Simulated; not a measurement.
# Rh3Be, r2SCAN with spin-orbit coupling: a self-consistent calculation at fixed positions

Program: an electronic-structure code (development build), plane waves with its own PAW datasets. The cell is a known structure type with other elements put in, at an estimated volume. It was generated, and needn't be a real material.

## Input

Lengths are in Å, energies in eV and positions fractional. Keys for the starting density, mixing and convergence are left out.

```yaml
crystal:
  lattice:
    - [3.652589, 0.0, 0.0]
    - [0.0, 3.652589, 0.0]
    - [0.0, 0.0, 3.652589]
  atoms:
    - { symbol: Rh, position: [0.0, 0.5, 0.5], spin: 1, spin_axis: [0.0, 0.0, 1.0] }
    - { symbol: Rh, position: [0.5, 0.0, 0.5], spin: 1, spin_axis: [0.0, 0.0, 1.0] }
    - { symbol: Rh, position: [0.5, 0.5, 0.0], spin: 1, spin_axis: [0.0, 0.0, 1.0] }
    - { symbol: Be, position: [0.0, 0.0, 0.0] }
kpoints:
  mp_grid: { grid: [5, 5, 5], shift: [0.5, 0.5, 0.5] }
magnetization:
  noncollinear: true
  spin_orbit: true
scf:
  occupations: { method: fermi_dirac }
hamiltonian:
  pseudopotentials: { kind: paw_fr }
  xc: r2scan
basis:
  ecutwfc: 500
```

## Result

- Free energy: -19318.9114 eV per cell, -4829.7278 eV per atom (its zero depends on the PAW datasets)
- Energy extrapolated to zero smearing: -19318.8631 eV per cell
- Valence electrons: 53
- k-points at the start of the run: 18
- Spin: spinor wavefunctions, with every site's spin moment under 0.01 μB

Electrons near each atom are the smooth valence density's integral over a sphere (radii in Å: Rh 1.40, Be 1.31). The spheres may overlap, only waves up to 11 Å⁻¹ are summed, and the values aren't ionic charges.

| Atom | Electrons |
|---|---|
| Rh 1 | 16.64 |
| Rh 2 | 16.64 |
| Rh 3 | 16.64 |
| Be 4 | 2.04 |

Long-wave Fourier components of the smooth valence density, as its integral over the cell times exp(-iG·r), in electrons:

| h k l | d, Å | Re | Im |
|---|---|---|---|
| 0 0 1 | 3.653 | -11.4 | 0.00 |
| 0 1 0 | 3.653 | -11.4 | 0.00 |
| 1 0 0 | 3.653 | -11.4 | 0.00 |
| 0 1 1 | 2.583 | -8.98 | 0.00 |
| 0 1 -1 | 2.583 | -8.98 | 0.00 |
| 1 0 1 | 2.583 | -8.98 | 0.00 |
| 1 0 -1 | 2.583 | -8.98 | 0.00 |
| 1 1 0 | 2.583 | -8.98 | 0.00 |
| 1 -1 0 | 2.583 | -8.98 | 0.00 |
| 1 1 1 | 2.109 | 21.7 | 0.00 |
| 1 1 -1 | 2.109 | 21.7 | 0.00 |
| 1 -1 1 | 2.109 | 21.7 | 0.00 |
| 1 -1 -1 | 2.109 | 21.7 | 0.00 |
| 0 0 2 | 1.826 | 17.1 | 0.00 |

This state isn't known to be the ground state.
